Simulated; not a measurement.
# Sc2N2, r2SCAN: a self-consistent calculation at fixed positions

Program: an electronic-structure code (development build), plane waves with its own PAW datasets. The cell is strained, with displaced atoms. It was generated, and needn't be a real material.

## Input

Lengths are in Å, energies in eV and positions fractional. Keys for the starting density, mixing and convergence are left out.

```yaml
crystal:
  lattice:
    - [-2.188628, 0.049557, 2.285527]
    - [2.294853, 0.014543, 2.391752]
    - [-0.035013, 4.419057, 0.0641]
  atoms:
    - { symbol: Sc, position: [0.058496, 0.008284, 0.543742] }
    - { symbol: Sc, position: [0.485562, 0.456191, 0.008898] }
    - { symbol: "N", position: [0.957358, 0.003184, 0.982823] }
    - { symbol: "N", position: [0.497265, 0.470206, 0.473517] }
kpoints:
  mp_grid: { grid: [6, 5, 4], shift: [0.5, 0.5, 0.5] }
magnetization:
  spin_polarized: false
scf:
  occupations: { method: fermi_dirac }
  lower_state_search: "off"
hamiltonian:
  pseudopotentials: { kind: paw }
  xc: r2scan
basis:
  ecutwfc: 500
```

## Result

- Free energy: -5058.6583 eV per cell, -1264.6646 eV per atom (its zero depends on the PAW datasets)
- Energy extrapolated to zero smearing: -5058.6583 eV per cell
- Valence electrons: 32
- k-points at the start of the run: 60
- Spin: not polarised

Electrons near each atom are the smooth valence density's integral over a sphere (radii in Å: Sc 1.40, N 1.02). The spheres may overlap, only waves up to 11 Å⁻¹ are summed, and the values aren't ionic charges.

| Atom | Electrons |
|---|---|
| Sc 1 | 10.11 |
| Sc 2 | 10.01 |
| N 3 | 5.01 |
| N 4 | 4.97 |

Long-wave Fourier components of the smooth valence density, as the integral over the cell of the density times exp(-iG·r), in electrons:

| h k l | d, Å | Re | Im |
|---|---|---|---|
| 0 0 1 | 4.417 | 0.30 | 1.51 |
| 0 1 0 | 3.312 | 0.32 | -3.04 |
| 1 0 0 | 3.160 | -0.53 | -2.07 |
| 0 1 1 | 2.660 | -4.78 | 1.99 |
| 0 1 -1 | 2.639 | -4.57 | -3.45 |
| 1 0 1 | 2.609 | -4.11 | 4.92 |
| 1 0 -1 | 2.533 | -4.84 | -0.26 |
| 1 1 0 | 2.336 | 14.5 | 1.01 |
| 1 -1 0 | 2.240 | 14.1 | -2.00 |
| 0 0 2 | 2.209 | 13.3 | -1.49 |
| 1 1 1 | 2.090 | 0.83 | 4.07 |
| 1 1 -1 | 2.041 | -0.30 | 2.48 |
| 1 -1 1 | 2.011 | 0.40 | 2.18 |
| 1 -1 -1 | 1.984 | 0.04 | 0.70 |

This state isn't known to be the ground state.
